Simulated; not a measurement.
# Ca6Ge2SeO, r2SCAN: a self-consistent calculation at fixed positions

Program: an electronic-structure code (development build), plane waves with its own PAW datasets. The cell is a crystal's, with a point defect. It was generated, and needn't be a real material.

## Input

Lengths are in Å, energies in eV and positions fractional. Keys for the starting density, mixing and convergence are left out.

```yaml
crystal:
  lattice:
    - [4.82025, 0.013979, -4.908049]
    - [0.02246, 4.969561, 0.008482]
    - [4.790865, 0.030942, 4.878665]
  atoms:
    - { symbol: Ca, position: [0.272938, 0.006762, 0.253479] }
    - { symbol: Ca, position: [0.759261, 0.998599, 0.757826] }
    - { symbol: Ca, position: [0.978397, 0.471274, 0.002861] }
    - { symbol: Ca, position: [0.52409, 0.479363, 0.516735] }
    - { symbol: Ca, position: [0.248333, 0.975645, 0.719703] }
    - { symbol: Ca, position: [0.744462, 0.963558, 0.279284] }
    - { symbol: Ge, position: [0.02355, 0.474049, 0.472098] }
    - { symbol: Ge, position: [0.466953, 0.533156, 0.989163] }
    - { symbol: Se, position: [0.015994, 0.027986, 0.040797] }
    - { symbol: O, position: [0.498471, 0.053501, 0.506926] }
kpoints:
  mp_grid: { grid: [3, 4, 3], shift: [0.5, 0.5, 0.5] }
magnetization:
  spin_polarized: false
scf:
  occupations: { method: fermi_dirac }
  lower_state_search: "off"
hamiltonian:
  pseudopotentials: { kind: paw }
  xc: r2scan
total_charge: 2
basis:
  ecutwfc: 500
```

## Result

- Free energy: -25606.4672 eV per cell, -2560.6467 eV per atom (its zero depends on the PAW datasets)
- Energy extrapolated to zero smearing: -25606.3547 eV per cell
- Valence electrons: 108
- k-points at the start of the run: 18
- Spin: not polarised

Electrons near each atom are the smooth valence density's integral over a sphere (radii in Å: Ca 1.40, Ge 1.40, Se 1.40, O 0.95). The spheres may overlap, only waves up to 11 Å⁻¹ are summed, and the values aren't ionic charges.

| Atom | Electrons |
|---|---|
| Ca 1 | 8.68 |
| Ca 2 | 8.44 |
| Ca 3 | 8.73 |
| Ca 4 | 8.47 |
| Ca 5 | 8.44 |
| Ca 6 | 8.49 |
| Ge 7 | 12.63 |
| Ge 8 | 12.59 |
| Se 9 | 15.71 |
| O 10 | 5.70 |

Long-wave Fourier components of the smooth valence density, as its integral over the cell times exp(-iG·r), in electrons:

| h k l | d, Å | Re | Im |
|---|---|---|---|
| 1 0 0 | 6.878 | 8.21 | -3.64 |
| 0 0 1 | 6.836 | 5.81 | -4.19 |
| 0 1 0 | 4.969 | 10.2 | -3.50 |
| 1 0 -1 | 4.893 | 11.1 | 4.15 |
| 1 0 1 | 4.805 | 9.50 | -7.17 |
| 0 1 1 | 4.037 | 4.20 | 0.51 |
| 1 1 0 | 4.036 | 6.11 | -4.39 |
| 1 -1 0 | 4.020 | 7.29 | 5.46 |
| 0 1 -1 | 4.003 | 5.66 | 5.24 |
| 1 -1 -1 | 3.493 | 23.1 | 7.35 |
| 1 1 -1 | 3.481 | 26.0 | -10.2 |
| 1 1 1 | 3.470 | 23.4 | -1.77 |
| 2 0 0 | 3.439 | 23.6 | 0.64 |
| 1 -1 1 | 3.439 | 23.7 | 5.07 |

This state isn't known to be the ground state.
